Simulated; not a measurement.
# OsY, BLYP: a self-consistent calculation at fixed positions

Program: an electronic-structure code (development build), plane waves with its own PAW datasets. The system is an isolated atom, molecule or cluster in a periodic box.

## Input

Lengths are in Å, energies in eV and positions fractional. Keys for the starting density, mixing and convergence are left out.

```yaml
crystal:
  lattice:
    - [9.350368, 0.0, 0.0]
    - [0.0, 10.959313, 0.0]
    - [0.0, 0.0, 10.720006]
  atoms:
    - { symbol: Os, position: [0.415303031, 0.327328112, 0.638200134], spin: 4.0 }
    - { symbol: "Y", position: [0.584696969, 0.672671888, 0.361799866], spin: 1.0 }
kpoints:
  mp_grid: { grid: [1, 1, 1], shift: [0.0, 0.0, 0.0] }
magnetization:
  spin_polarized: true
scf:
  occupations: { method: gaussian, width: 0.0879 }
hamiltonian:
  pseudopotentials: { kind: paw }
  xc: blyp
basis:
  ecutwfc: 420
```

## Result

- Free energy: -15260.7447 eV per cell, -7630.3724 eV per atom (its zero depends on the PAW datasets)
- Energy extrapolated to zero smearing: -15260.7125 eV per cell
- Valence electrons: 27
- k-points at the start of the run: 1
- Spin: collinear
- Total spin moment of the cell: about 4.3 μB

Electrons near each atom are the smooth valence density's integral over a sphere (radii in Å: Os 1.40, Y 1.40). The spheres may overlap, only waves up to 11 Å⁻¹ are summed, and the values aren't ionic charges. The spin moments are the program's own, from other spheres that don't overlap.

| Atom | Electrons | Spin moment, μB |
|---|---|---|
| Os 1 | 14.09 | 3.69 |
| Y 2 | 8.62 | 0.55 |

Long-wave Fourier components of the smooth valence density, as its integral over the cell times exp(-iG·r), in electrons:

| h k l | d, Å | Re | Im |
|---|---|---|---|
| 0 1 0 | 10.959 | -11.8 | -4.81 |
| 0 0 1 | 10.720 | -16.3 | 4.14 |
| 1 0 0 | 9.350 | -21.3 | -2.74 |
| 0 1 1 | 7.663 | 23.2 | 1.15 |
| 0 1 -1 | 7.663 | -8.89 | 5.01 |
| 1 1 0 | 7.113 | -1.07 | 5.32 |
| 1 -1 0 | 7.113 | 19.9 | -2.79 |
| 1 0 1 | 7.046 | 22.0 | -1.75 |
| 1 0 -1 | 7.046 | 3.95 | 5.23 |
| 1 1 1 | 5.927 | -16.2 | -3.53 |
| 1 1 -1 | 5.927 | 17.5 | -3.24 |
| 1 -1 1 | 5.927 | -3.30 | 5.14 |
| 1 -1 -1 | 5.927 | -21.0 | -1.60 |
| 0 2 0 | 5.480 | -12.1 | 4.22 |

A later search on this cell and these settings reached a state 5.2 meV per atom lower, so the state above isn't the ground state.
